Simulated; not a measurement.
# Be4Au4, PBE: a self-consistent calculation at fixed positions

Program: an electronic-structure code (development build), plane waves with its own PAW datasets. The cell is disordered. It was generated, and needn't be a real material.

## Input

Lengths are in Å, energies in eV and positions fractional. Keys for the starting density, mixing and convergence are left out.

```yaml
crystal:
  lattice:
    - [4.886096, 0.116458, -0.47589]
    - [0.414246, 4.319255, -0.224905]
    - [0.005443, 0.226914, 5.775243]
  atoms:
    - { symbol: Be, position: [0.708118, 0.842233, 0.645696] }
    - { symbol: Be, position: [0.020044, 0.824138, 0.950733] }
    - { symbol: Be, position: [0.423122, 0.677725, 0.142507] }
    - { symbol: Be, position: [0.863293, 0.339799, 0.624921] }
    - { symbol: Au, position: [0.836512, 0.296669, 0.149778] }
    - { symbol: Au, position: [0.36977, 0.185778, 0.338195] }
    - { symbol: Au, position: [0.373512, 0.195184, 0.853928] }
    - { symbol: Au, position: [0.213097, 0.710568, 0.577718] }
kpoints:
  mp_grid: { grid: [4, 4, 3], shift: [0.5, 0.0, 0.0] }
magnetization:
  spin_polarized: false
scf:
  occupations: { method: fermi_dirac }
  lower_state_search: "off"
hamiltonian:
  pseudopotentials: { kind: paw }
  xc: pbe
basis:
  ecutwfc: 420
```

## Result

- Free energy: -52966.2623 eV per cell, -6620.7828 eV per atom (its zero depends on the PAW datasets)
- Energy extrapolated to zero smearing: -52966.2201 eV per cell
- Valence electrons: 84
- k-points at the start of the run: 24
- Spin: not polarised

Electrons near each atom are the smooth valence density's integral over a sphere (radii in Å: Be 1.31, Au 1.40). The spheres may overlap, only waves up to 11 Å⁻¹ are summed, and the values aren't ionic charges.

| Atom | Electrons |
|---|---|
| Be 1 | 1.83 |
| Be 2 | 1.74 |
| Be 3 | 1.75 |
| Be 4 | 1.56 |
| Au 5 | 17.85 |
| Au 6 | 17.98 |
| Au 7 | 17.89 |
| Au 8 | 17.95 |

Long-wave Fourier components of the smooth valence density, as its integral over the cell times exp(-iG·r), in electrons:

| h k l | d, Å | Re | Im |
|---|---|---|---|
| 0 0 1 | 5.754 | -3.15 | -5.07 |
| 1 0 0 | 4.851 | -9.30 | -22.9 |
| 0 1 0 | 4.312 | 2.94 | -25.5 |
| 1 0 -1 | 3.894 | -13.3 | 19.9 |
| 1 0 1 | 3.548 | 13.8 | 13.4 |
| 0 1 -1 | 3.452 | 17.0 | -19.7 |
| 0 1 1 | 3.449 | -15.5 | -17.5 |
| 1 1 0 | 3.439 | -3.29 | 6.00 |
| 1 1 -1 | 3.044 | 5.84 | -7.55 |
| 1 -1 0 | 3.043 | -13.4 | -17.9 |
| 0 0 2 | 2.877 | -5.08 | -0.12 |
| 1 1 1 | 2.868 | -14.1 | -9.29 |
| 1 -1 -1 | 2.757 | 2.57 | -3.03 |
| 1 -1 1 | 2.627 | 5.30 | 3.74 |

This state isn't known to be the ground state.
